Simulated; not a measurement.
# O6Zn2Si2, r2SCAN: a self-consistent calculation at fixed positions

Program: an electronic-structure code (development build), plane waves with its own PAW datasets. The cell is a known structure type with other elements put in, at an estimated volume. It was generated, and needn't be a real material.

## Input

Lengths are in Å, energies in eV and positions fractional. Keys for the starting density, mixing and convergence are left out.

```yaml
crystal:
  lattice:
    - [2.379675, 4.121718, 0.0]
    - [-2.379675, 4.121718, 0.0]
    - [0.0, -2.747809, 4.645968]
  atoms:
    - { symbol: O, position: [0.5621, 0.9638, 0.7149] }
    - { symbol: O, position: [0.189, 0.5621, 0.7149] }
    - { symbol: O, position: [0.9638, 0.189, 0.7149] }
    - { symbol: O, position: [0.4379, 0.0362, 0.2851] }
    - { symbol: O, position: [0.811, 0.4379, 0.2851] }
    - { symbol: O, position: [0.0362, 0.811, 0.2851] }
    - { symbol: Zn, position: [0.36694, 0.36694, 0.10082] }
    - { symbol: Zn, position: [0.63306, 0.63306, 0.89918] }
    - { symbol: Si, position: [0.15927, 0.15927, 0.47781] }
    - { symbol: Si, position: [0.84073, 0.84073, 0.52219] }
kpoints:
  mp_grid: { grid: [5, 5, 4], shift: [0.0, 0.0, 0.0] }
magnetization:
  spin_polarized: false
scf:
  occupations: { method: fermi_dirac, width: 0.0233 }
  lower_state_search: "off"
hamiltonian:
  pseudopotentials: { kind: paw }
  xc: r2scan
basis:
  ecutwfc: 500
```

## Result

- Free energy: -11348.9580 eV per cell, -1134.8958 eV per atom (its zero depends on the PAW datasets)
- Energy extrapolated to zero smearing: -11348.9580 eV per cell
- Valence electrons: 68
- k-points at the start of the run: 51
- Spin: not polarised

Electrons near each atom are the smooth valence density's integral over a sphere (radii in Å: O 0.95, Zn 1.40, Si 1.40). The spheres may overlap, only waves up to 11 Å⁻¹ are summed, and the values aren't ionic charges.

| Atom | Electrons |
|---|---|
| O 1 | 5.93 |
| O 2 | 5.93 |
| O 3 | 5.93 |
| O 4 | 5.93 |
| O 5 | 5.93 |
| O 6 | 5.93 |
| Zn 7 | 11.44 |
| Zn 8 | 11.44 |
| Si 9 | 6.45 |
| Si 10 | 6.45 |

Long-wave Fourier components of the smooth valence density, as its integral over the cell times exp(-iG·r), in electrons:

| h k l | d, Å | Re | Im |
|---|---|---|---|
| 0 0 1 | 4.646 | 4.87 | 0.00 |
| 0 1 0 | 3.953 | -6.52 | 0.00 |
| 1 1 -1 | 3.953 | -6.52 | 0.00 |
| 1 0 0 | 3.953 | -6.52 | 0.00 |
| 0 1 -1 | 3.548 | -6.95 | 0.00 |
| 1 0 -1 | 3.548 | -6.95 | 0.00 |
| 1 1 0 | 3.548 | -6.95 | 0.00 |
| 1 1 -2 | 2.661 | -14.3 | 0.00 |
| 0 1 1 | 2.661 | -14.3 | 0.00 |
| 1 0 1 | 2.661 | -14.3 | 0.00 |
| 1 2 -1 | 2.380 | 5.13 | 0.00 |
| 1 -1 0 | 2.380 | 5.13 | 0.00 |
| 2 1 -1 | 2.380 | 5.13 | 0.00 |
| 0 0 2 | 2.323 | -15.0 | 0.00 |

This state isn't known to be the ground state.
